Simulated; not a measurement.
# CoNLi, PBE: a self-consistent calculation at fixed positions

Program: an electronic-structure code (development build), plane waves with its own PAW datasets. The cell is a known structure type with other elements put in, at an estimated volume. It was generated, and needn't be a real material.

## Input

Lengths are in Å, energies in eV and positions fractional. Keys for the starting density, mixing and convergence are left out.

```yaml
crystal:
  lattice:
    - [1.87511, 3.247782, 0.0]
    - [-1.87511, 3.247782, 0.0]
    - [0.0, 0.0, 3.532671]
  atoms:
    - { symbol: Co, position: [0.6667, 0.6666, 0.0] }
    - { symbol: "N", position: [0.6667, 0.6666, 0.5] }
    - { symbol: Li, position: [0.0, 0.0, 0.5] }
kpoints:
  mp_grid: { grid: [6, 6, 5], shift: [0.0, 0.0, 0.5] }
magnetization:
  spin_polarized: false
scf:
  occupations: { method: cold, width: 0.2284 }
  lower_state_search: "off"
hamiltonian:
  pseudopotentials: { kind: paw }
  xc: pbe
basis:
  ecutwfc: 420
```

## Result

- Free energy: -5714.5687 eV per cell, -1904.8562 eV per atom (its zero depends on the PAW datasets)
- Energy extrapolated to zero smearing: -5714.5873 eV per cell
- Valence electrons: 25
- k-points at the start of the run: 39
- Spin: not polarised

Electrons near each atom are the smooth valence density's integral over a sphere (radii in Å: Co 1.39, N 1.02, Li 1.40). The spheres may overlap, only waves up to 11 Å⁻¹ are summed, and the values aren't ionic charges.

| Atom | Electrons |
|---|---|
| Co 1 | 17.24 |
| N 2 | 4.92 |
| Li 3 | 2.92 |

Long-wave Fourier components of the smooth valence density, as its integral over the cell times exp(-iG·r), in electrons:

| h k l | d, Å | Re | Im |
|---|---|---|---|
| 0 0 1 | 3.533 | 7.66 | 0.00 |
| 0 1 0 | 3.248 | -6.37 | 14.3 |
| 1 0 0 | 3.248 | -6.36 | 14.3 |
| 1 1 0 | 3.248 | -6.36 | -14.3 |
| 0 1 1 | 2.391 | -5.79 | 7.17 |
| 0 1 -1 | 2.391 | -5.79 | 7.17 |
| 1 0 1 | 2.391 | -5.79 | 7.18 |
| 1 0 -1 | 2.391 | -5.79 | 7.18 |
| 1 1 1 | 2.391 | -5.79 | -7.18 |
| 1 1 -1 | 2.391 | -5.79 | -7.18 |
| 1 2 0 | 1.875 | 12.2 | 0.01 |
| 1 -1 0 | 1.875 | 12.2 | -0.01 |
| 2 1 0 | 1.875 | 12.2 | 0.00 |
| 0 0 2 | 1.766 | 11.5 | 0.00 |

This state isn't known to be the ground state.
